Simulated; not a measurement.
# Te2ErRb, r2SCAN: a self-consistent calculation at fixed positions

Program: an electronic-structure code (development build), plane waves with its own PAW datasets. The cell is a known structure type with other elements put in, then strained and with its atoms displaced. It was generated, and needn't be a real material.

## Input

Lengths are in Å, energies in eV and positions fractional. Keys for the starting density, mixing and convergence are left out.

```yaml
crystal:
  lattice:
    - [4.29848, -0.005075, 0.008466]
    - [-2.153635, 3.747643, -0.003584]
    - [0.018946, -2.495315, 8.160558]
  atoms:
    - { symbol: Te, position: [0.208721, 0.469917, 0.693826] }
    - { symbol: Te, position: [0.755537, 0.49925, 0.304024] }
    - { symbol: Er, position: [0.542253, 0.012568, 0.523393] }
    - { symbol: Rb, position: [0.009408, 0.044802, 0.999184] }
kpoints:
  mp_grid: { grid: [5, 5, 3], shift: [0.5, 0.0, 0.5] }
magnetization:
  spin_polarized: false
scf:
  occupations: { method: fermi_dirac, width: 0.0316 }
  lower_state_search: standard
hamiltonian:
  pseudopotentials: { kind: paw }
  xc: r2scan
basis:
  ecutwfc: 500
```

## Result

- Free energy: -29369.3445 eV per cell, -7342.3361 eV per atom (its zero depends on the PAW datasets)
- Energy extrapolated to zero smearing: -29369.3056 eV per cell
- Valence electrons: 63
- k-points at the start of the run: 38
- Spin: not polarised

Electrons near each atom are the smooth valence density's integral over a sphere (radii in Å: Te 1.40, Er 1.40, Rb 1.40). The spheres may overlap, only waves up to 11 Å⁻¹ are summed, and the values aren't ionic charges.

| Atom | Electrons |
|---|---|
| Te 1 | 14.39 |
| Te 2 | 14.24 |
| Er 3 | 20.06 |
| Rb 4 | 7.50 |

Long-wave Fourier components of the smooth valence density, as its integral over the cell times exp(-iG·r), in electrons:

| h k l | d, Å | Re | Im |
|---|---|---|---|
| 0 0 1 | 8.161 | -22.4 | 2.94 |
| 0 0 2 | 4.080 | 3.69 | -5.13 |
| 0 1 -1 | 3.702 | -5.64 | -2.06 |
| 1 -1 0 | 3.688 | -12.1 | 4.20 |
| 1 0 0 | 3.684 | -7.22 | 4.32 |
| 0 1 0 | 3.582 | -0.67 | -4.78 |
| 1 -1 1 | 3.573 | 0.08 | -4.57 |
| 1 0 -1 | 3.560 | -0.19 | -4.48 |
| 0 1 -2 | 3.194 | 35.4 | 3.27 |
| 1 0 1 | 3.187 | 35.7 | -4.18 |
| 1 -1 -1 | 3.182 | 38.4 | 0.52 |
| 0 1 1 | 2.975 | -2.18 | 2.92 |
| 1 -1 2 | 2.973 | 3.94 | 8.01 |
| 1 0 -2 | 2.959 | -0.68 | 0.30 |

This state isn't known to be the ground state.
